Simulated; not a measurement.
# Rb2KF6V, r2SCAN: a self-consistent calculation at fixed positions

Program: an electronic-structure code (development build), plane waves with its own PAW datasets. The cell matches entry 1534153 of the Crystallography Open Database, at 1.046 times its volume per atom.

## Input

Lengths are in Å, energies in eV and positions fractional. Keys for the starting density, mixing and convergence are left out.

```yaml
crystal:
  lattice:
    - [0.0, 4.494792, 4.494792]
    - [4.494792, 0.0, 4.494792]
    - [4.494792, 4.494792, 0.0]
  atoms:
    - { symbol: Rb, position: [0.25, 0.25, 0.25] }
    - { symbol: Rb, position: [0.75, 0.75, 0.75] }
    - { symbol: K, position: [0.5, 0.5, 0.5] }
    - { symbol: F, position: [0.78, 0.22, 0.22] }
    - { symbol: F, position: [0.22, 0.78, 0.22] }
    - { symbol: F, position: [0.22, 0.78, 0.78] }
    - { symbol: F, position: [0.78, 0.22, 0.78] }
    - { symbol: F, position: [0.22, 0.22, 0.78] }
    - { symbol: F, position: [0.78, 0.78, 0.22] }
    - { symbol: V, position: [0.0, 0.0, 0.0] }
kpoints:
  mp_grid: { grid: [4, 4, 4], shift: [0.0, 0.0, 0.0] }
magnetization:
  spin_polarized: false
scf:
  occupations: { method: gaussian, width: 0.0368 }
  lower_state_search: "off"
hamiltonian:
  pseudopotentials: { kind: paw }
  xc: r2scan
basis:
  ecutwfc: 500
```

## Result

- Free energy: -15886.7509 eV per cell, -1588.6751 eV per atom (its zero depends on the PAW datasets)
- Energy extrapolated to zero smearing: -15886.7296 eV per cell
- Valence electrons: 82
- k-points at the start of the run: 8
- Spin: not polarised

Electrons near each atom are the smooth valence density's integral over a sphere (radii in Å: Rb 1.40, K 1.40, F 0.96, V 1.40). The spheres may overlap, only waves up to 11 Å⁻¹ are summed, and the values aren't ionic charges.

| Atom | Electrons |
|---|---|
| Rb 1 | 7.44 |
| Rb 2 | 7.44 |
| K 3 | 7.92 |
| F 4 | 6.73 |
| F 5 | 6.73 |
| F 6 | 6.73 |
| F 7 | 6.73 |
| F 8 | 6.73 |
| F 9 | 6.73 |
| V 10 | 12.64 |

Long-wave Fourier components of the smooth valence density, as its integral over the cell times exp(-iG·r), in electrons:

| h k l | d, Å | Re | Im |
|---|---|---|---|
| 0 1 0 | 5.190 | 11.0 | 0.00 |
| 1 0 0 | 5.190 | 11.0 | 0.00 |
| 1 1 1 | 5.190 | 11.0 | 0.00 |
| 0 0 1 | 5.190 | 11.0 | 0.00 |
| 0 1 1 | 4.495 | 18.4 | 0.00 |
| 1 0 1 | 4.495 | 18.4 | 0.00 |
| 1 1 0 | 4.495 | 18.4 | 0.00 |
| 1 1 2 | 3.178 | 12.9 | 0.00 |
| 1 -1 0 | 3.178 | 12.9 | 0.00 |
| 0 1 -1 | 3.178 | 12.9 | 0.00 |
| 1 0 -1 | 3.178 | 12.9 | 0.00 |
| 1 2 1 | 3.178 | 12.9 | 0.00 |
| 2 1 1 | 3.178 | 12.9 | 0.00 |
| 0 2 1 | 2.711 | 1.32 | 0.00 |

This state isn't known to be the ground state.
